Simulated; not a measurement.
# Zr4H4Ga, a composed functional: a self-consistent calculation at fixed positions

Program: an electronic-structure code (development build), plane waves with its own PAW datasets. The cell is a crystal's, with a point defect. It was generated, and needn't be a real material.

## Input

Lengths are in Å, energies in eV and positions fractional. Keys for the starting density, mixing and convergence are left out.

```yaml
crystal:
  lattice:
    - [4.84246, -0.012723, 0.017057]
    - [-0.012723, 4.802385, 0.103921]
    - [0.018404, 0.112124, 5.067035]
  atoms:
    - { symbol: Zr, position: [0.248365, 0.245676, 0.252307] }
    - { symbol: Zr, position: [0.243625, 0.742244, 0.758493] }
    - { symbol: Zr, position: [0.777559, 0.738767, 0.251253] }
    - { symbol: Zr, position: [0.75637, 0.238568, 0.77982] }
    - { symbol: H, position: [0.986002, 0.018186, 0.001483] }
    - { symbol: H, position: [0.497711, 0.513942, 0.500499] }
    - { symbol: H, position: [0.978507, 0.988141, 0.4841] }
    - { symbol: H, position: [0.493536, 0.518926, 0.007528] }
    - { symbol: Ga, position: [0.703474, 0.257976, 0.279706] }
kpoints:
  mp_grid: { grid: [4, 4, 4], shift: [0.5, 0.0, 0.5] }
magnetization:
  spin_polarized: false
scf:
  occupations: { method: fermi_dirac }
  lower_state_search: "off"
hamiltonian:
  pseudopotentials: { kind: paw }
  xc: { exchange: r2scan, correlation: pbe }
total_charge: 2
basis:
  ecutwfc: 500
```

## Result

- Free energy: -20657.8251 eV per cell, -2295.3139 eV per atom (its zero depends on the PAW datasets)
- Energy extrapolated to zero smearing: -20657.7497 eV per cell
- Valence electrons: 63
- k-points at the start of the run: 32
- Spin: not polarised

Electrons near each atom are the smooth valence density's integral over a sphere (radii in Å: Zr 1.40, H 0.66, Ga 1.40). The spheres may overlap, only waves up to 11 Å⁻¹ are summed, and the values aren't ionic charges.

| Atom | Electrons |
|---|---|
| Zr 1 | 10.03 |
| Zr 2 | 9.60 |
| Zr 3 | 10.01 |
| Zr 4 | 9.88 |
| H 5 | 0.75 |
| H 6 | 0.69 |
| H 7 | 0.72 |
| H 8 | 0.70 |
| Ga 9 | 13.11 |

Long-wave Fourier components of the smooth valence density, as its integral over the cell times exp(-iG·r), in electrons:

| h k l | d, Å | Re | Im |
|---|---|---|---|
| 0 0 1 | 5.063 | -0.08 | -11.5 |
| 1 0 0 | 4.842 | -0.87 | 10.7 |
| 0 1 0 | 4.799 | -0.76 | -11.0 |
| 0 1 1 | 3.562 | -9.69 | 1.70 |
| 1 0 1 | 3.512 | 9.90 | 1.22 |
| 1 0 -1 | 3.487 | -8.68 | -2.91 |
| 1 -1 0 | 3.418 | -6.52 | -3.79 |
| 0 1 -1 | 3.409 | 9.82 | -0.02 |
| 1 1 0 | 3.399 | 12.1 | 3.63 |
| 1 1 1 | 2.871 | 1.68 | 12.9 |
| 1 -1 -1 | 2.868 | 5.12 | 14.3 |
| 1 -1 1 | 2.799 | -4.76 | -12.1 |
| 1 1 -1 | 2.776 | -1.96 | -13.0 |
| 0 0 2 | 2.532 | -23.6 | 5.49 |

This state isn't known to be the ground state.
